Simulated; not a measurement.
# S2Ce2F2, PBE: a self-consistent calculation at fixed positions

Program: an electronic-structure code (development build), plane waves with its own PAW datasets. The cell matches entry 1532162 of the Crystallography Open Database, at 0.982 times its volume per atom.

## Input

Lengths are in Å, energies in eV and positions fractional. Keys for the starting density, mixing and convergence are left out.

```yaml
crystal:
  lattice:
    - [3.97687895, 0.0, 0.0]
    - [0.0, 3.97687895, 0.0]
    - [0.0, 0.0, 6.91950897]
  atoms:
    - { symbol: S, position: [0.25, 0.25, 0.6493] }
    - { symbol: S, position: [0.75, 0.75, 0.3507] }
    - { symbol: Ce, position: [0.25, 0.25, 0.22921] }
    - { symbol: Ce, position: [0.75, 0.75, 0.77079] }
    - { symbol: F, position: [0.75, 0.25, 0.0] }
    - { symbol: F, position: [0.25, 0.75, 0.0] }
kpoints:
  mp_grid: { grid: [5, 5, 3], shift: [0.5, 0.5, 0.0] }
magnetization:
  spin_polarized: true
scf:
  occupations: { method: methfessel_paxton, width: 0.0809 }
hamiltonian:
  pseudopotentials: { kind: paw }
  xc: pbe
basis:
  ecutwfc: 420
```

## Result

- Free energy: -16584.0321 eV per cell, -2764.0053 eV per atom (its zero depends on the PAW datasets)
- Energy extrapolated to zero smearing: -16584.0335 eV per cell
- Valence electrons: 50
- k-points at the start of the run: 38 (the crystal's symmetry wasn't imposed)
- Spin: collinear
- Total spin moment of the cell: about 2.0 μB

Electrons near each atom are the smooth valence density's integral over a sphere (radii in Å: S 1.32, Ce 1.40, F 0.96). The spheres may overlap, only waves up to 11 Å⁻¹ are summed, and the values aren't ionic charges. The spin moments are the program's own, from other spheres that don't overlap.

| Atom | Electrons | Spin moment, μB |
|---|---|---|
| S 1 | 5.41 | -0.02 |
| S 2 | 5.41 | -0.02 |
| Ce 3 | 9.26 | 0.92 |
| Ce 4 | 9.26 | 0.92 |
| F 5 | 6.72 | 0.00 |
| F 6 | 6.72 | 0.00 |

Long-wave Fourier components of the smooth valence density, as its integral over the cell times exp(-iG·r), in electrons:

| h k l | d, Å | Re | Im |
|---|---|---|---|
| 0 0 1 | 6.920 | 9.66 | 0.00 |
| 0 0 2 | 3.460 | -1.38 | 0.00 |
| 0 1 1 | 3.448 | -5.81 | 0.00 |
| 0 1 -1 | 3.448 | 5.81 | 0.00 |
| 1 0 1 | 3.448 | -5.81 | 0.00 |
| 1 0 -1 | 3.448 | 5.81 | 0.00 |
| 1 1 0 | 2.812 | -2.40 | 0.00 |
| 1 -1 0 | 2.812 | 2.40 | 0.00 |
| 0 1 2 | 2.610 | -5.66 | 0.00 |
| 0 1 -2 | 2.610 | 5.66 | 0.00 |
| 1 0 2 | 2.610 | -5.66 | 0.00 |
| 1 0 -2 | 2.610 | 5.66 | 0.00 |
| 1 1 1 | 2.605 | 11.5 | 0.00 |
| 1 1 -1 | 2.605 | 11.5 | 0.00 |

This state isn't known to be the ground state. An open f shell has many self-consistent states, and a run often ends in a higher one.
